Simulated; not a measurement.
# Fe4P2O10, r2SCAN: a self-consistent calculation at fixed positions

Program: an electronic-structure code (development build), plane waves with its own PAW datasets. The cell matches entry 1545075 of the Crystallography Open Database, at 1.012 times its volume per atom.

## Input

Lengths are in Å, energies in eV and positions fractional. Keys for the starting density, mixing and convergence are left out.

```yaml
crystal:
  lattice:
    - [0.0, 5.379296, 0.0]
    - [5.379296, 0.0, 0.0]
    - [2.689648, 2.689648, -6.27797]
  atoms:
    - { symbol: Fe, position: [0.5, 0.5, 0.0] }
    - { symbol: Fe, position: [0.5, 0.0, 0.5] }
    - { symbol: Fe, position: [0.0, 0.5, 0.0] }
    - { symbol: Fe, position: [0.5, 0.5, 0.5] }
    - { symbol: P, position: [0.875, 0.125, 0.75] }
    - { symbol: P, position: [0.125, 0.875, 0.25] }
    - { symbol: O, position: [0.2947, 0.808, 0.384] }
    - { symbol: O, position: [0.808, 0.8213, 0.884] }
    - { symbol: O, position: [0.8213, 0.808, 0.384] }
    - { symbol: O, position: [0.808, 0.2947, 0.884] }
    - { symbol: O, position: [0.7053, 0.192, 0.616] }
    - { symbol: O, position: [0.192, 0.7053, 0.116] }
    - { symbol: O, position: [0.1787, 0.192, 0.616] }
    - { symbol: O, position: [0.192, 0.1787, 0.116] }
    - { symbol: O, position: [0.625, 0.375, 0.25] }
    - { symbol: O, position: [0.375, 0.625, 0.75] }
kpoints:
  mp_grid: { grid: [4, 4, 3], shift: [0.0, 0.0, 0.5] }
magnetization:
  spin_polarized: false
scf:
  occupations: { method: gaussian, width: 0.0861 }
  lower_state_search: "off"
hamiltonian:
  pseudopotentials: { kind: paw }
  xc: r2scan
basis:
  ecutwfc: 500
```

## Result

- Free energy: -25146.2569 eV per cell, -1571.6411 eV per atom (its zero depends on the PAW datasets)
- Energy extrapolated to zero smearing: -25146.2332 eV per cell
- Valence electrons: 134
- k-points at the start of the run: 17
- Spin: not polarised

Electrons near each atom are the smooth valence density's integral over a sphere (radii in Å: Fe 1.40, P 1.39, O 0.95). The spheres may overlap, only waves up to 11 Å⁻¹ are summed, and the values aren't ionic charges.

| Atom | Electrons |
|---|---|
| Fe 1 | 15.65 |
| Fe 2 | 15.65 |
| Fe 3 | 15.65 |
| Fe 4 | 15.65 |
| P 5 | 9.95 |
| P 6 | 9.95 |
| O 7 | 5.94 |
| O 8 | 5.94 |
| O 9 | 5.94 |
| O 10 | 5.94 |
| O 11 | 5.94 |
| O 12 | 5.94 |
| O 13 | 5.94 |
| O 14 | 5.94 |
| O 15 | 5.62 |
| O 16 | 5.62 |

Long-wave Fourier components of the smooth valence density, as its integral over the cell times exp(-iG·r), in electrons:

| h k l | d, Å | Re | Im |
|---|---|---|---|
| 0 1 0 | 4.945 | -21.4 | 0.00 |
| 0 1 1 | 4.945 | -21.4 | 0.00 |
| 1 0 0 | 4.945 | -21.4 | 0.00 |
| 1 0 1 | 4.945 | 21.4 | 0.00 |
| 0 1 2 | 3.303 | -35.5 | 0.00 |
| 0 1 -1 | 3.303 | -35.5 | 0.00 |
| 1 0 2 | 3.303 | -35.5 | 0.00 |
| 1 0 -1 | 3.303 | 35.5 | 0.00 |
| 1 1 0 | 3.253 | 14.9 | 0.00 |
| 1 1 2 | 3.253 | -14.9 | 0.00 |
| 1 -1 1 | 3.253 | -14.9 | 0.00 |
| 1 -1 -1 | 3.253 | 14.9 | 0.00 |
| 0 0 2 | 3.139 | 37.7 | 0.00 |
| 0 2 1 | 2.690 | 10.7 | 0.00 |

This state isn't known to be the ground state.
